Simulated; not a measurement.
# S8Tb4K2Cu2, PBE: a self-consistent calculation at fixed positions

Program: an electronic-structure code (development build), plane waves with its own PAW datasets. The cell is strained, with displaced atoms. It was generated, and needn't be a real material.

## Input

Lengths are in Å, energies in eV and positions fractional. Keys for the starting density, mixing and convergence are left out.

```yaml
crystal:
  lattice:
    - [4.144882, -0.031074, 0.064036]
    - [2.125006, -6.794202, -0.021121]
    - [-0.221264, -0.108541, -14.08964]
  atoms:
    - { symbol: S, position: [0.409027, 0.132155, 0.751822] }
    - { symbol: S, position: [0.579906, 0.87183, 0.265614] }
    - { symbol: Tb, position: [0.408441, 0.267935, 0.94231] }
    - { symbol: Tb, position: [0.641401, 0.732441, 0.442603] }
    - { symbol: Tb, position: [0.60703, 0.741721, 0.059497] }
    - { symbol: Tb, position: [0.339245, 0.279568, 0.554149] }
    - { symbol: K, position: [0.089019, 0.777065, 0.74596] }
    - { symbol: K, position: [0.894778, 0.213492, 0.253593] }
    - { symbol: Cu, position: [0.824519, 0.309002, 0.75437] }
    - { symbol: Cu, position: [0.130169, 0.672863, 0.24774] }
    - { symbol: S, position: [0.272738, 0.482235, 0.383721] }
    - { symbol: S, position: [0.745453, 0.516178, 0.896041] }
    - { symbol: S, position: [0.717652, 0.521247, 0.597585] }
    - { symbol: S, position: [0.200673, 0.475141, 0.118007] }
    - { symbol: S, position: [0.966111, 0.029347, 0.998756] }
    - { symbol: S, position: [0.016114, 0.018893, 0.496875] }
kpoints:
  mp_grid: { grid: [5, 3, 2], shift: [0.5, 0.5, 0.5] }
magnetization:
  spin_polarized: false
scf:
  occupations: { method: fermi_dirac }
  lower_state_search: "off"
hamiltonian:
  pseudopotentials: { kind: paw }
  xc: pbe
basis:
  ecutwfc: 420
```

## Result

- Free energy: -63321.2481 eV per cell, -3957.5780 eV per atom (its zero depends on the PAW datasets)
- Energy extrapolated to zero smearing: -63319.6033 eV per cell
- Valence electrons: 180
- k-points at the start of the run: 15
- Spin: not polarised

Electrons near each atom are the smooth valence density's integral over a sphere (radii in Å: S 1.32, Tb 1.40, K 1.40, Cu 1.40). The spheres may overlap, only waves up to 11 Å⁻¹ are summed, and the values aren't ionic charges.

| Atom | Electrons |
|---|---|
| S 1 | 5.33 |
| S 2 | 5.34 |
| Tb 3 | 16.87 |
| Tb 4 | 16.83 |
| Tb 5 | 16.75 |
| Tb 6 | 16.81 |
| K 7 | 7.84 |
| K 8 | 7.85 |
| Cu 9 | 18.41 |
| Cu 10 | 18.62 |
| S 11 | 5.39 |
| S 12 | 5.39 |
| S 13 | 5.41 |
| S 14 | 5.37 |
| S 15 | 5.36 |
| S 16 | 5.30 |

Long-wave Fourier components of the smooth valence density, as its integral over the cell times exp(-iG·r), in electrons:

| h k l | d, Å | Re | Im |
|---|---|---|---|
| 0 0 1 | 14.083 | -0.56 | -1.54 |
| 0 0 2 | 7.042 | 3.76 | 2.27 |
| 0 1 0 | 6.777 | -22.6 | -2.38 |
| 0 1 1 | 6.145 | 47.3 | -0.02 |
| 0 1 -1 | 6.069 | -44.3 | -2.68 |
| 0 1 2 | 4.922 | 7.48 | 0.00 |
| 0 1 -2 | 4.845 | 2.88 | -1.52 |
| 0 0 3 | 4.694 | -2.04 | 0.31 |
| 1 1 0 | 3.979 | -10.4 | 3.29 |
| 1 0 0 | 3.945 | -9.18 | 3.66 |
| 0 1 3 | 3.888 | 27.0 | -2.41 |
| 1 1 -1 | 3.855 | -6.60 | -4.30 |
| 1 0 -1 | 3.833 | 7.37 | 7.06 |
| 0 1 -3 | 3.831 | -20.4 | 5.72 |

This state isn't known to be the ground state.
